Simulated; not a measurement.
# La2Au4, a composed functional: a self-consistent calculation at fixed positions

Program: an electronic-structure code (development build), plane waves with its own PAW datasets. The cell is a known structure type with other elements put in, at an estimated volume, with no exact symmetry. It was generated, and needn't be a real material.

## Input

Lengths are in Å, energies in eV and positions fractional. Keys for the starting density, mixing and convergence are left out.

```yaml
crystal:
  lattice:
    - [-0.01644195, 3.94225538, 3.98718759]
    - [3.97535351, 0.08177933, 3.8889673]
    - [4.07286268, 3.94154426, -0.01573084]
  atoms:
    - { symbol: La, position: [0.007094, 0.010453, 0.015428] }
    - { symbol: La, position: [0.198943, 0.238307, 0.309729] }
    - { symbol: Au, position: [0.601257, 0.665932, 0.593017] }
    - { symbol: Au, position: [0.127397, 0.607402, 0.651719] }
    - { symbol: Au, position: [0.63408, 0.617709, 0.13498] }
    - { symbol: Au, position: [0.601823, 0.127678, 0.639923] }
kpoints:
  mp_grid: { grid: [4, 4, 4], shift: [0.5, 0.0, 0.0] }
magnetization:
  spin_polarized: false
scf:
  occupations: { method: methfessel_paxton, width: 0.1172 }
  lower_state_search: "off"
hamiltonian:
  pseudopotentials: { kind: paw }
  xc: { exchange: pbe, correlation: pbe }
basis:
  ecutwfc: 420
```

## Result

- Free energy: -65099.8384 eV per cell, -10849.9731 eV per atom (its zero depends on the PAW datasets)
- Energy extrapolated to zero smearing: -65099.8382 eV per cell
- Valence electrons: 98
- k-points at the start of the run: 32
- Spin: not polarised

Electrons near each atom are the smooth valence density's integral over a sphere (radii in Å: La 1.40, Au 1.40). The spheres may overlap, only waves up to 11 Å⁻¹ are summed, and the values aren't ionic charges.

| Atom | Electrons |
|---|---|
| La 1 | 8.32 |
| La 2 | 8.35 |
| Au 3 | 18.04 |
| Au 4 | 18.03 |
| Au 5 | 18.02 |
| Au 6 | 18.04 |

Long-wave Fourier components of the smooth valence density, as its integral over the cell times exp(-iG·r), in electrons:

| h k l | d, Å | Re | Im |
|---|---|---|---|
| 1 0 0 | 4.615 | -15.1 | 11.9 |
| 0 0 1 | 4.612 | -17.0 | 14.2 |
| 1 1 1 | 4.591 | -17.3 | -14.0 |
| 0 1 0 | 4.465 | -12.9 | 14.7 |
| 0 1 1 | 4.030 | 0.37 | 0.79 |
| 1 1 0 | 3.944 | -4.50 | -3.05 |
| 1 0 1 | 3.900 | 9.82 | 0.03 |
| 1 0 -1 | 2.861 | 6.15 | 2.83 |
| 1 1 2 | 2.832 | 6.88 | -7.32 |
| 2 1 1 | 2.803 | 6.74 | -0.85 |
| 1 2 1 | 2.779 | 6.82 | 1.14 |
| 1 -1 0 | 2.774 | 6.05 | 3.70 |
| 0 1 -1 | 2.744 | 4.88 | -2.25 |
| 0 1 2 | 2.447 | 17.1 | 14.9 |

This state isn't known to be the ground state.
